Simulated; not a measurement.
# Sn2Zn2La2, r2SCAN with spin-orbit coupling: a self-consistent calculation at fixed positions

Program: an electronic-structure code (development build), plane waves with its own PAW datasets. The cell is a known structure type with other elements put in, then strained and with its atoms displaced. It was generated, and needn't be a real material.

## Input

Lengths are in Å, energies in eV and positions fractional. Keys for the starting density, mixing and convergence are left out.

```yaml
crystal:
  lattice:
    - [2.248135, 3.89119, -0.071262]
    - [-2.330269, 3.93861, -0.005459]
    - [-0.113989, -0.076731, 7.920058]
  atoms:
    - { symbol: Sn, position: [0.306334, 0.329023, 0.456392] }
    - { symbol: Sn, position: [0.637466, 0.673958, 0.952859] }
    - { symbol: Zn, position: [0.324638, 0.343002, 0.011922] }
    - { symbol: Zn, position: [0.660256, 0.659936, 0.506164] }
    - { symbol: La, position: [0.986248, 0.000683, 0.256714] }
    - { symbol: La, position: [0.998525, 0.994946, 0.7493] }
kpoints:
  mp_grid: { grid: [5, 5, 3], shift: [0.5, 0.0, 0.0] }
magnetization:
  noncollinear: true
  spin_orbit: true
scf:
  occupations: { method: fermi_dirac }
hamiltonian:
  pseudopotentials: { kind: paw_fr }
  xc: r2scan
basis:
  ecutwfc: 500
```

## Result

- Free energy: -31208.3341 eV per cell, -5201.3890 eV per atom (its zero depends on the PAW datasets)
- Energy extrapolated to zero smearing: -31208.2591 eV per cell
- Valence electrons: 74
- k-points at the start of the run: 38
- Spin: spinor wavefunctions, with every site's spin moment under 0.01 μB

Electrons near each atom are the smooth valence density's integral over a sphere (radii in Å: Sn 1.40, Zn 1.40, La 1.40). The spheres may overlap, only waves up to 11 Å⁻¹ are summed, and the values aren't ionic charges.

| Atom | Electrons |
|---|---|
| Sn 1 | 12.54 |
| Sn 2 | 12.52 |
| Zn 3 | 11.37 |
| Zn 4 | 11.40 |
| La 5 | 8.28 |
| La 6 | 8.27 |

Long-wave Fourier components of the smooth valence density, as its integral over the cell times exp(-iG·r), in electrons:

| h k l | d, Å | Re | Im |
|---|---|---|---|
| 0 0 1 | 7.916 | -0.53 | -0.13 |
| 0 1 0 | 3.988 | -8.16 | 0.35 |
| 0 0 2 | 3.958 | 24.2 | 9.14 |
| 1 0 0 | 3.914 | -7.88 | -1.69 |
| 1 1 0 | 3.914 | -7.65 | -1.39 |
| 0 1 1 | 3.583 | -5.97 | 0.64 |
| 1 0 -1 | 3.558 | 2.81 | 0.04 |
| 0 1 -1 | 3.540 | 5.53 | 0.30 |
| 1 1 -1 | 3.537 | -3.84 | 0.39 |
| 1 1 1 | 3.481 | 7.19 | 2.13 |
| 1 0 1 | 3.461 | -7.02 | -1.58 |
| 1 0 -2 | 2.833 | -21.4 | 1.09 |
| 0 1 2 | 2.831 | -22.7 | -2.70 |
| 1 1 -2 | 2.811 | -22.5 | 1.39 |

This state isn't known to be the ground state.
